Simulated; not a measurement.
# Rh4Ti4As4, PBE: a self-consistent calculation at fixed positions

Program: an electronic-structure code (development build), plane waves with its own PAW datasets. The cell is disordered. It was generated, and needn't be a real material.

## Input

Lengths are in Å, energies in eV and positions fractional. Keys for the starting density, mixing and convergence are left out.

```yaml
crystal:
  lattice:
    - [6.887118, 0.331489, 0.454479]
    - [1.000105, 5.233827, -0.247436]
    - [0.321357, -0.970157, 5.677955]
  atoms:
    - { symbol: Rh, position: [0.564506, 0.044289, 0.583891] }
    - { symbol: Rh, position: [0.283556, 0.521258, 0.899312] }
    - { symbol: Rh, position: [0.019997, 0.464946, 0.229697] }
    - { symbol: Rh, position: [0.564118, 0.551467, 0.546515] }
    - { symbol: Ti, position: [0.278859, 0.030261, 0.93822] }
    - { symbol: Ti, position: [0.85969, 0.052496, 0.239104] }
    - { symbol: Ti, position: [0.120026, 0.845875, 0.533813] }
    - { symbol: Ti, position: [0.818075, 0.292335, 0.803319] }
    - { symbol: As, position: [0.487488, 0.23851, 0.219175] }
    - { symbol: As, position: [0.8473, 0.767581, 0.830558] }
    - { symbol: As, position: [0.222856, 0.274593, 0.519327] }
    - { symbol: As, position: [0.569092, 0.728455, 0.073166] }
kpoints:
  mp_grid: { grid: [3, 4, 3], shift: [0.0, 0.0, 0.0] }
magnetization:
  spin_polarized: false
scf:
  occupations: { method: fermi_dirac }
  lower_state_search: "off"
hamiltonian:
  pseudopotentials: { kind: paw }
  xc: pbe
basis:
  ecutwfc: 420
```

## Result

- Free energy: -55035.6800 eV per cell, -4586.3067 eV per atom (its zero depends on the PAW datasets)
- Energy extrapolated to zero smearing: -55035.4804 eV per cell
- Valence electrons: 176
- k-points at the start of the run: 19
- Spin: not polarised

Electrons near each atom are the smooth valence density's integral over a sphere (radii in Å: Rh 1.40, Ti 1.40, As 1.40). The spheres may overlap, only waves up to 11 Å⁻¹ are summed, and the values aren't ionic charges.

| Atom | Electrons |
|---|---|
| Rh 1 | 16.39 |
| Rh 2 | 16.33 |
| Rh 3 | 16.27 |
| Rh 4 | 16.27 |
| Ti 5 | 11.02 |
| Ti 6 | 10.92 |
| Ti 7 | 10.94 |
| Ti 8 | 10.90 |
| As 9 | 14.49 |
| As 10 | 14.35 |
| As 11 | 14.49 |
| As 12 | 14.29 |

Long-wave Fourier components of the smooth valence density, as the integral over the cell of the density times exp(-iG·r), in electrons:

| h k l | d, Å | Re | Im |
|---|---|---|---|
| 1 0 0 | 6.630 | -15.0 | -2.30 |
| 0 0 1 | 5.574 | -1.97 | 5.59 |
| 0 1 0 | 5.046 | -7.42 | -7.04 |
| 1 0 1 | 4.665 | 4.91 | -1.88 |
| 1 1 0 | 4.639 | -15.6 | 11.8 |
| 0 1 -1 | 4.271 | 7.33 | 11.7 |
| 1 0 -1 | 3.955 | 4.54 | 4.42 |
| 1 1 -1 | 3.752 | -5.42 | -10.4 |
| 1 -1 0 | 3.590 | 9.50 | 5.93 |
| 1 -1 1 | 3.447 | 1.74 | 16.6 |
| 1 1 1 | 3.404 | -1.16 | 2.54 |
| 0 1 1 | 3.369 | -19.2 | 15.1 |
| 2 0 0 | 3.315 | 6.93 | -6.35 |
| 2 1 0 | 3.176 | 3.90 | 11.0 |

This state isn't known to be the ground state.
